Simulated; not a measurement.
# O4I2Bi2Ba2, revPBE: a self-consistent calculation at fixed positions

Program: an electronic-structure code (development build), plane waves with its own PAW datasets. The cell is strained, with displaced atoms. It was generated, and needn't be a real material.

## Input

Lengths are in Å, energies in eV and positions fractional. Keys for the starting density, mixing and convergence are left out.

```yaml
crystal:
  lattice:
    - [6.041673, 0.060054, -0.012924]
    - [2.951232, -6.982651, 0.111615]
    - [0.012436, 0.098036, -5.855745]
  atoms:
    - { symbol: O, position: [0.233366, 0.006152, 0.999392] }
    - { symbol: O, position: [0.719929, 0.015976, 0.491853] }
    - { symbol: O, position: [0.771389, 0.996836, 0.992412] }
    - { symbol: O, position: [0.254825, 0.998705, 0.502094] }
    - { symbol: I, position: [0.751351, 0.52978, 0.759111] }
    - { symbol: I, position: [0.246584, 0.516566, 0.261613] }
    - { symbol: Bi, position: [0.048811, 0.860415, 0.754772] }
    - { symbol: Bi, position: [0.926853, 0.147347, 0.27551] }
    - { symbol: Ba, position: [0.414541, 0.190719, 0.709147] }
    - { symbol: Ba, position: [0.608494, 0.781032, 0.243023] }
kpoints:
  mp_grid: { grid: [3, 3, 3], shift: [0.0, 0.5, 0.5] }
magnetization:
  spin_polarized: false
scf:
  occupations: { method: fermi_dirac }
  lower_state_search: "off"
hamiltonian:
  pseudopotentials: { kind: paw }
  xc: revpbe
basis:
  ecutwfc: 420
```

## Result

- Free energy: -54048.3463 eV per cell, -5404.8346 eV per atom (its zero depends on the PAW datasets)
- Energy extrapolated to zero smearing: -54048.3463 eV per cell
- Valence electrons: 108
- k-points at the start of the run: 14
- Spin: not polarised

Electrons near each atom are the smooth valence density's integral over a sphere (radii in Å: O 0.95, I 1.40, Bi 1.40, Ba 1.40). The spheres may overlap, only waves up to 11 Å⁻¹ are summed, and the values aren't ionic charges.

| Atom | Electrons |
|---|---|
| O 1 | 5.58 |
| O 2 | 5.69 |
| O 3 | 5.65 |
| O 4 | 5.63 |
| I 5 | 15.17 |
| I 6 | 15.16 |
| Bi 7 | 12.70 |
| Bi 8 | 12.62 |
| Ba 9 | 7.58 |
| Ba 10 | 7.43 |

Long-wave Fourier components of the smooth valence density, as the integral over the cell of the density times exp(-iG·r), in electrons:

| h k l | d, Å | Re | Im |
|---|---|---|---|
| 0 1 0 | 7.009 | 13.3 | 3.79 |
| 0 0 1 | 5.853 | -3.28 | 0.06 |
| 1 0 0 | 5.588 | 11.1 | 2.29 |
| 1 1 0 | 5.508 | 8.48 | 1.06 |
| 0 1 -1 | 4.569 | 5.61 | 2.04 |
| 0 1 1 | 4.420 | -7.69 | 5.25 |
| 1 0 1 | 4.076 | -9.32 | 2.06 |
| 1 1 -1 | 4.031 | -7.43 | 2.09 |
| 1 0 -1 | 4.008 | 13.6 | 1.44 |
| 1 1 1 | 3.992 | 9.38 | -5.55 |
| 1 -1 0 | 3.732 | 8.79 | -0.17 |
| 1 2 0 | 3.661 | 9.16 | -0.18 |
| 0 2 0 | 3.504 | 29.9 | -8.80 |
| 1 -1 1 | 3.189 | 47.1 | 2.22 |

This state isn't known to be the ground state.
